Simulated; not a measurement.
# CoS4Mo2, LDA: a self-consistent calculation at fixed positions

Program: an electronic-structure code (development build), plane waves with its own PAW datasets. The cell is strained, with displaced atoms. It was generated, and needn't be a real material.

## Input

Lengths are in Å, energies in eV and positions fractional. Keys for the starting density, mixing and convergence are left out.

```yaml
crystal:
  lattice:
    - [0.007447, 3.35301, -0.017216]
    - [3.791437, -1.695229, 5.205973]
    - [2.904326, 0.033599, -5.18017]
  atoms:
    - { symbol: Co, position: [0.035908, 0.001261, 0.990007] }
    - { symbol: S, position: [0.380861, 0.719435, 0.029397] }
    - { symbol: S, position: [0.669119, 0.285993, 0.998211] }
    - { symbol: S, position: [0.092617, 0.19273, 0.437034] }
    - { symbol: S, position: [0.870828, 0.784933, 0.561799] }
    - { symbol: Mo, position: [0.231644, 0.511966, 0.294784] }
    - { symbol: Mo, position: [0.754336, 0.489037, 0.690939] }
kpoints:
  mp_grid: { grid: [6, 3, 4], shift: [0.0, 0.0, 0.0] }
magnetization:
  spin_polarized: false
scf:
  occupations: { method: tetrahedron }
  lower_state_search: "off"
hamiltonian:
  pseudopotentials: { kind: paw }
  xc: lda
basis:
  ecutwfc: 420
```

## Result

- Free energy: -18230.4273 eV per cell, -2604.3468 eV per atom (its zero depends on the PAW datasets)
- Valence electrons: 69
- k-points at the start of the run: 38
- Spin: not polarised

Electrons near each atom are the smooth valence density's integral over a sphere (radii in Å: Co 1.39, S 1.32, Mo 1.40). The spheres may overlap, only waves up to 11 Å⁻¹ are summed, and the values aren't ionic charges.

| Atom | Electrons |
|---|---|
| Co 1 | 16.58 |
| S 2 | 5.40 |
| S 3 | 5.49 |
| S 4 | 5.35 |
| S 5 | 5.52 |
| Mo 6 | 12.84 |
| Mo 7 | 12.69 |

Long-wave Fourier components of the smooth valence density, as its integral over the cell times exp(-iG·r), in electrons:

| h k l | d, Å | Re | Im |
|---|---|---|---|
| 0 1 0 | 5.852 | -7.06 | 0.17 |
| 0 0 1 | 5.400 | 8.54 | -0.20 |
| 0 1 -1 | 5.187 | 19.0 | -1.48 |
| 0 1 1 | 3.337 | 15.3 | 0.81 |
| 1 -1 0 | 3.224 | 11.4 | -2.19 |
| 1 0 0 | 3.222 | 14.7 | -1.81 |
| 0 2 -1 | 3.187 | 10.5 | -0.35 |
| 0 1 -2 | 2.966 | 20.5 | -3.30 |
| 1 -1 1 | 2.933 | 21.5 | -0.02 |
| 0 2 0 | 2.926 | 18.6 | -0.73 |
| 1 0 -1 | 2.905 | 20.7 | -3.59 |
| 0 0 2 | 2.700 | 8.12 | -0.21 |
| 1 0 1 | 2.647 | -7.75 | -2.86 |
| 1 -1 -1 | 2.629 | -7.21 | -3.30 |

This state isn't known to be the ground state.
